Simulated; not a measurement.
# Tb4Cd2Ge4, a composed functional: a self-consistent calculation at fixed positions

Program: an electronic-structure code (development build), plane waves with its own PAW datasets. The cell is a slab in vacuum. It was generated, and needn't be a real material.

## Input

Lengths are in Å, energies in eV and positions fractional. Keys for the starting density, mixing and convergence are left out.

```yaml
crystal:
  lattice:
    - [8.5432, 0.0, 0.0]
    - [0.88702, -8.355714, 0.0]
    - [0.0, 0.0, 12.483145]
  atoms:
    - { symbol: Tb, position: [0.369145, 0.38838, 0.087741], spin: 6.0 }
    - { symbol: Tb, position: [0.588294, 0.861655, 0.122305], spin: 6.0 }
    - { symbol: Tb, position: [0.016427, 0.656259, 0.127545], spin: 6.0 }
    - { symbol: Tb, position: [0.919668, 0.021507, 0.272202], spin: 6.0 }
    - { symbol: Cd, position: [0.773066, 0.423784, 0.200795] }
    - { symbol: Cd, position: [0.183361, 0.012624, 0.091632] }
    - { symbol: Ge, position: [0.864016, 0.975385, 0.012754] }
    - { symbol: Ge, position: [0.110687, 0.304688, 0.220452] }
    - { symbol: Ge, position: [0.323874, 0.768144, 0.241015] }
    - { symbol: Ge, position: [0.594842, 0.211763, 0.289559] }
kpoints:
  mp_grid: { grid: [2, 2, 1], shift: [0.0, 0.5, 0.0] }
magnetization:
  spin_polarized: true
scf:
  occupations: { method: fermi_dirac }
hamiltonian:
  pseudopotentials: { kind: paw }
  xc: { exchange: rpw86, correlation: lyp }
basis:
  ecutwfc: 420
```

## Result

- Free energy: -73900.2541 eV per cell, -7390.0254 eV per atom (its zero depends on the PAW datasets)
- Energy extrapolated to zero smearing: -73899.8344 eV per cell
- Valence electrons: 172
- k-points at the start of the run: 2
- Spin: collinear
- Total spin moment of the cell: about 23.3 μB

Electrons near each atom are the smooth valence density's integral over a sphere (radii in Å: Tb 1.40, Cd 1.40, Ge 1.40). The spheres may overlap, only waves up to 11 Å⁻¹ are summed, and the values aren't ionic charges. The spin moments are the program's own, from other spheres that don't overlap.

| Atom | Electrons | Spin moment, μB |
|---|---|---|
| Tb 1 | 16.66 | 5.59 |
| Tb 2 | 16.67 | 5.66 |
| Tb 3 | 16.70 | 5.73 |
| Tb 4 | 16.70 | 5.69 |
| Cd 5 | 18.72 | 0.01 |
| Cd 6 | 18.70 | 0.00 |
| Ge 7 | 12.66 | -0.02 |
| Ge 8 | 12.76 | 0.00 |
| Ge 9 | 12.65 | -0.01 |
| Ge 10 | 12.63 | 0.01 |

Long-wave Fourier components of the smooth valence density, as the integral over the cell of the density times exp(-iG·r), in electrons:

| h k l | d, Å | Re | Im |
|---|---|---|---|
| 0 0 1 | 12.483 | 74.5 | -124 |
| 1 0 0 | 8.495 | 18.3 | 1.59 |
| 0 1 0 | 8.356 | 20.9 | -6.14 |
| 1 0 1 | 7.023 | 12.3 | -20.5 |
| 1 0 -1 | 7.023 | 6.92 | 2.35 |
| 0 1 1 | 6.944 | 1.00 | 3.75 |
| 0 1 -1 | 6.944 | 19.0 | 15.9 |
| 1 1 0 | 6.299 | 15.6 | 6.88 |
| 0 0 2 | 6.242 | -39.0 | -72.0 |
| 1 -1 0 | 5.666 | 6.90 | 0.83 |
| 1 1 1 | 5.623 | -11.5 | -6.41 |
| 1 1 -1 | 5.623 | -1.44 | 18.5 |
| 1 -1 1 | 5.159 | 17.2 | 7.04 |
| 1 -1 -1 | 5.159 | 19.6 | -10.5 |

This state isn't known to be the ground state. An open f shell has many self-consistent states, and a run often ends in a higher one.
